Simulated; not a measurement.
# Li2Cs4F11Ga2, a composed functional: a self-consistent calculation at fixed positions

Program: an electronic-structure code (development build), plane waves with its own PAW datasets. The cell is a crystal's, with a point defect. It was generated, and needn't be a real material.

## Input

Lengths are in Å, energies in eV and positions fractional. Keys for the starting density, mixing and convergence are left out.

```yaml
crystal:
  lattice:
    - [3.145795, 5.451052, 0.017504]
    - [-3.17335, 5.483411, 5.201444]
    - [3.132546, -5.426953, 5.116301]
  atoms:
    - { symbol: Li, position: [0.004676, 0.264573, 0.258827] }
    - { symbol: Li, position: [0.018986, 0.735063, 0.746814] }
    - { symbol: Cs, position: [0.322007, 0.819625, 0.456621] }
    - { symbol: Cs, position: [0.347034, 0.292014, 0.994034] }
    - { symbol: Cs, position: [0.687178, 0.699706, 0.043773] }
    - { symbol: Cs, position: [0.635051, 0.233526, 0.54588] }
    - { symbol: F, position: [0.099173, 0.485965, 0.321037] }
    - { symbol: F, position: [0.155834, 0.960192, 0.803026] }
    - { symbol: F, position: [0.726239, 0.451319, 0.294097] }
    - { symbol: F, position: [0.710109, 0.954499, 0.821087] }
    - { symbol: F, position: [0.14522, 0.742276, 0.029311] }
    - { symbol: F, position: [0.153737, 0.268695, 0.525355] }
    - { symbol: F, position: [0.282049, 0.052844, 0.188672] }
    - { symbol: F, position: [0.285261, 0.532486, 0.676957] }
    - { symbol: F, position: [0.866798, 0.058547, 0.197199] }
    - { symbol: F, position: [0.864139, 0.538389, 0.68] }
    - { symbol: F, position: [0.863619, 0.784754, 0.465277] }
    - { symbol: Ga, position: [0.037227, 0.986139, 0.012322] }
    - { symbol: Ga, position: [0.012473, 0.480888, 0.511395] }
kpoints:
  mp_grid: { grid: [4, 3, 3], shift: [0.0, 0.5, 0.5] }
magnetization:
  spin_polarized: false
scf:
  occupations: { method: gaussian, width: 0.0232 }
  lower_state_search: "off"
hamiltonian:
  pseudopotentials: { kind: paw }
  xc:
    exchange: { pbe: { weight: 1.0, kappa: 0.552, mu: 0.21 } }
    correlation: lda
basis:
  ecutwfc: 420
```

## Result

- Free energy: -39887.9292 eV per cell, -2099.3647 eV per atom (its zero depends on the PAW datasets)
- Energy extrapolated to zero smearing: -39887.9285 eV per cell
- Valence electrons: 145
- k-points at the start of the run: 19
- Spin: not polarised

Electrons near each atom are the smooth valence density's integral over a sphere (radii in Å: Li 1.40, Cs 1.40, F 0.96, Ga 1.40). The spheres may overlap, only waves up to 11 Å⁻¹ are summed, and the values aren't ionic charges.

| Atom | Electrons |
|---|---|
| Li 1 | 3.49 |
| Li 2 | 3.10 |
| Cs 3 | 6.70 |
| Cs 4 | 6.67 |
| Cs 5 | 6.69 |
| Cs 6 | 6.70 |
| F 7 | 6.77 |
| F 8 | 6.68 |
| F 9 | 6.72 |
| F 10 | 6.68 |
| F 11 | 6.73 |
| F 12 | 6.89 |
| F 13 | 6.75 |
| F 14 | 6.75 |
| F 15 | 6.70 |
| F 16 | 6.74 |
| F 17 | 6.67 |
| Ga 18 | 12.70 |
| Ga 19 | 14.13 |

Long-wave Fourier components of the smooth valence density, as its integral over the cell times exp(-iG·r), in electrons:

| h k l | d, Å | Re | Im |
|---|---|---|---|
| 0 1 0 | 7.544 | -0.80 | 4.99 |
| 0 0 1 | 7.452 | -7.34 | -3.89 |
| 0 1 -1 | 5.457 | 42.4 | 9.75 |
| 1 1 -1 | 5.453 | 38.3 | 3.01 |
| 1 0 0 | 5.451 | 38.6 | -8.98 |
| 1 1 0 | 5.386 | -6.88 | 3.19 |
| 1 0 -1 | 5.360 | -7.66 | -0.95 |
| 0 1 1 | 5.159 | 25.3 | 6.89 |
| 1 2 -1 | 3.846 | 1.76 | -0.28 |
| 1 -1 0 | 3.836 | 1.75 | -8.36 |
| 1 0 1 | 3.821 | -2.91 | -7.26 |
| 1 1 -2 | 3.812 | -4.71 | 9.36 |
| 0 2 0 | 3.772 | 25.3 | 7.18 |
| 1 2 0 | 3.768 | 24.7 | 3.86 |

This state isn't known to be the ground state.
